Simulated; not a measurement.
# LuPd3, a composed functional: a self-consistent calculation at fixed positions

Program: an electronic-structure code (development build), plane waves with its own PAW datasets. The cell matches entry 1523562 of the Crystallography Open Database, at 1.007 times its volume per atom.

## Input

Lengths are in Å, energies in eV and positions fractional. Keys for the starting density, mixing and convergence are left out.

```yaml
crystal:
  lattice:
    - [4.03822075, 0.0, 0.0]
    - [0.0, 4.03822075, 0.0]
    - [0.0, 0.0, 4.03822075]
  atoms:
    - { symbol: Lu, position: [0.0, 0.0, 0.0] }
    - { symbol: Pd, position: [0.0, 0.5, 0.5] }
    - { symbol: Pd, position: [0.5, 0.0, 0.5] }
    - { symbol: Pd, position: [0.5, 0.5, 0.0] }
kpoints:
  mp_grid: { grid: [5, 5, 5], shift: [0.0, 0.0, 0.0] }
magnetization:
  spin_polarized: false
scf:
  occupations: { method: fermi_dirac, width: 0.0579 }
  lower_state_search: "off"
hamiltonian:
  pseudopotentials: { kind: paw }
  xc:
    exchange: { pbe: { weight: 1.0, kappa: 0.624, mu: 0.1466 } }
    correlation: pbe
basis:
  ecutwfc: 420
```

## Result

- Free energy: -35374.6739 eV per cell, -8843.6685 eV per atom (its zero depends on the PAW datasets)
- Energy extrapolated to zero smearing: -35374.6570 eV per cell
- Valence electrons: 79
- k-points at the start of the run: 10
- Spin: not polarised

Electrons near each atom are the smooth valence density's integral over a sphere (radii in Å: Lu 1.40, Pd 1.40). The spheres may overlap, only waves up to 11 Å⁻¹ are summed, and the values aren't ionic charges.

| Atom | Electrons |
|---|---|
| Lu 1 | 23.08 |
| Pd 2 | 17.38 |
| Pd 3 | 17.38 |
| Pd 4 | 17.38 |

Long-wave Fourier components of the smooth valence density, as its integral over the cell times exp(-iG·r), in electrons:

| h k l | d, Å | Re | Im |
|---|---|---|---|
| 0 0 1 | 4.038 | 5.82 | 0.00 |
| 0 1 0 | 4.038 | 5.82 | 0.00 |
| 1 0 0 | 4.038 | 5.82 | 0.00 |
| 0 1 1 | 2.856 | 5.52 | 0.00 |
| 0 1 -1 | 2.856 | 5.52 | 0.00 |
| 1 0 1 | 2.856 | 5.52 | 0.00 |
| 1 0 -1 | 2.856 | 5.52 | 0.00 |
| 1 1 0 | 2.856 | 5.52 | 0.00 |
| 1 -1 0 | 2.856 | 5.52 | 0.00 |
| 1 1 1 | 2.332 | 41.6 | 0.00 |
| 1 1 -1 | 2.332 | 41.6 | 0.00 |
| 1 -1 1 | 2.332 | 41.6 | 0.00 |
| 1 -1 -1 | 2.332 | 41.6 | 0.00 |
| 0 0 2 | 2.019 | 35.1 | 0.00 |

This state isn't known to be the ground state.
